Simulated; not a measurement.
# Sc3OsC4H, PBE: a self-consistent calculation at fixed positions

Program: an electronic-structure code (development build), plane waves with its own PAW datasets. The cell is a crystal's, with a point defect. It was generated, and needn't be a real material.

## Input

Lengths are in Å, energies in eV and positions fractional. Keys for the starting density, mixing and convergence are left out.

```yaml
crystal:
  lattice:
    - [0.025022, 4.568567, 0.035672]
    - [3.433576, 0.018585, 0.004926]
    - [1.720151, 2.244373, -6.320905]
  atoms:
    - { symbol: Sc, position: [0.496599, 0.012227, 0.995335] }
    - { symbol: Sc, position: [0.18223, 0.197011, 0.619788] }
    - { symbol: Sc, position: [0.802869, 0.814332, 0.377933] }
    - { symbol: Os, position: [0.000757, 0.496636, 0.997097] }
    - { symbol: C, position: [0.534841, 0.36462, 0.25407] }
    - { symbol: C, position: [0.213845, 0.369968, 0.255351] }
    - { symbol: C, position: [0.471183, 0.625078, 0.740364] }
    - { symbol: C, position: [0.789575, 0.628684, 0.745898] }
    - { symbol: H, position: [0.286707, 0.816595, 0.393601] }
kpoints:
  mp_grid: { grid: [4, 5, 3], shift: [0.5, 0.5, 0.5] }
magnetization:
  spin_polarized: false
scf:
  occupations: { method: fermi_dirac }
  lower_state_search: "off"
hamiltonian:
  pseudopotentials: { kind: paw }
  xc: pbe
total_charge: 1
basis:
  ecutwfc: 420
```

## Result

- Free energy: -18827.1675 eV per cell, -2091.9075 eV per atom (its zero depends on the PAW datasets)
- Energy extrapolated to zero smearing: -18827.1125 eV per cell
- Valence electrons: 65
- k-points at the start of the run: 30
- Spin: not polarised

Electrons near each atom are the smooth valence density's integral over a sphere (radii in Å: Sc 1.40, Os 1.40, C 1.06, H 0.66). The spheres may overlap, only waves up to 11 Å⁻¹ are summed, and the values aren't ionic charges.

| Atom | Electrons |
|---|---|
| Sc 1 | 9.75 |
| Sc 2 | 9.65 |
| Sc 3 | 9.64 |
| Os 4 | 14.83 |
| C 5 | 3.98 |
| C 6 | 3.96 |
| C 7 | 3.95 |
| C 8 | 3.99 |
| H 9 | 0.58 |

Long-wave Fourier components of the smooth valence density, as its integral over the cell times exp(-iG·r), in electrons:

| h k l | d, Å | Re | Im |
|---|---|---|---|
| 0 0 1 | 6.341 | 8.43 | -0.13 |
| 1 0 0 | 4.319 | 5.16 | -0.66 |
| 1 0 1 | 4.277 | 5.07 | 0.92 |
| 0 1 0 | 3.316 | -4.92 | -0.39 |
| 0 1 1 | 3.312 | -4.89 | -1.77 |
| 0 0 2 | 3.170 | 7.30 | 1.29 |
| 1 0 -1 | 3.127 | -4.64 | -0.15 |
| 1 0 2 | 3.079 | -4.64 | -1.24 |
| 1 1 1 | 2.759 | 1.58 | 0.10 |
| 1 -1 0 | 2.730 | 1.56 | 0.32 |
| 0 1 -1 | 2.669 | -6.78 | -0.44 |
| 0 1 2 | 2.662 | -6.92 | 0.25 |
| 1 1 0 | 2.541 | -20.5 | -0.15 |
| 1 1 2 | 2.519 | -20.0 | -0.45 |

This state isn't known to be the ground state.
